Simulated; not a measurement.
# NdBi2O4Hg, PBE: a self-consistent calculation at fixed positions

Program: an electronic-structure code (development build), plane waves with its own PAW datasets. The cell is a known structure type with other elements put in, then strained and with its atoms displaced. It was generated, and needn't be a real material.

## Input

Lengths are in Å, energies in eV and positions fractional. Keys for the starting density, mixing and convergence are left out.

```yaml
crystal:
  lattice:
    - [3.863007, 0.047956, 0.035911]
    - [0.047956, 3.931766, -0.156501]
    - [0.086667, -0.377698, 9.156065]
  atoms:
    - { symbol: Nd, position: [0.004986, 0.000181, 0.996164] }
    - { symbol: Bi, position: [0.502781, 0.489022, 0.738167] }
    - { symbol: Bi, position: [0.504149, 0.501286, 0.273307] }
    - { symbol: O, position: [0.495807, 0.013891, 0.853886] }
    - { symbol: O, position: [0.009948, 0.508329, 0.855039] }
    - { symbol: O, position: [0.488154, 0.988442, 0.1532] }
    - { symbol: O, position: [0.993356, 0.497175, 0.153017] }
    - { symbol: Hg, position: [0.997621, 0.000614, 0.496653] }
kpoints:
  mp_grid: { grid: [5, 5, 2], shift: [0.0, 0.0, 0.5] }
magnetization:
  spin_polarized: false
scf:
  occupations: { method: fermi_dirac }
  lower_state_search: "off"
hamiltonian:
  pseudopotentials: { kind: paw }
  xc: pbe
basis:
  ecutwfc: 420
```

## Result

- Free energy: -48208.1057 eV per cell, -6026.0132 eV per atom (its zero depends on the PAW datasets)
- Energy extrapolated to zero smearing: -48207.7882 eV per cell
- Valence electrons: 88
- k-points at the start of the run: 25
- Spin: not polarised

Electrons near each atom are the smooth valence density's integral over a sphere (radii in Å: Nd 1.40, Bi 1.40, O 0.95, Hg 1.40). The spheres may overlap, only waves up to 11 Å⁻¹ are summed, and the values aren't ionic charges.

| Atom | Electrons |
|---|---|
| Nd 1 | 11.69 |
| Bi 2 | 12.82 |
| Bi 3 | 12.79 |
| O 4 | 5.72 |
| O 5 | 5.73 |
| O 6 | 5.68 |
| O 7 | 5.69 |
| Hg 8 | 18.54 |

Long-wave Fourier components of the smooth valence density, as its integral over the cell times exp(-iG·r), in electrons:

| h k l | d, Å | Re | Im |
|---|---|---|---|
| 0 0 1 | 9.132 | 4.53 | -0.34 |
| 0 0 2 | 4.566 | -1.79 | 2.95 |
| 0 1 0 | 3.921 | 3.93 | -0.56 |
| 1 0 0 | 3.861 | 3.90 | -0.24 |
| 0 1 -1 | 3.714 | -5.19 | 0.29 |
| 1 0 1 | 3.583 | -3.74 | -1.10 |
| 1 0 -1 | 3.531 | -4.32 | -0.64 |
| 0 1 1 | 3.501 | -3.03 | -0.02 |
| 0 1 -2 | 3.102 | 35.1 | 0.67 |
| 0 0 3 | 3.044 | -18.0 | 0.36 |
| 1 0 2 | 2.978 | 34.4 | -0.46 |
| 1 0 -2 | 2.920 | 33.2 | 0.08 |
| 0 1 2 | 2.862 | 32.9 | 0.08 |
| 1 1 0 | 2.788 | 15.0 | -0.08 |

This state isn't known to be the ground state.
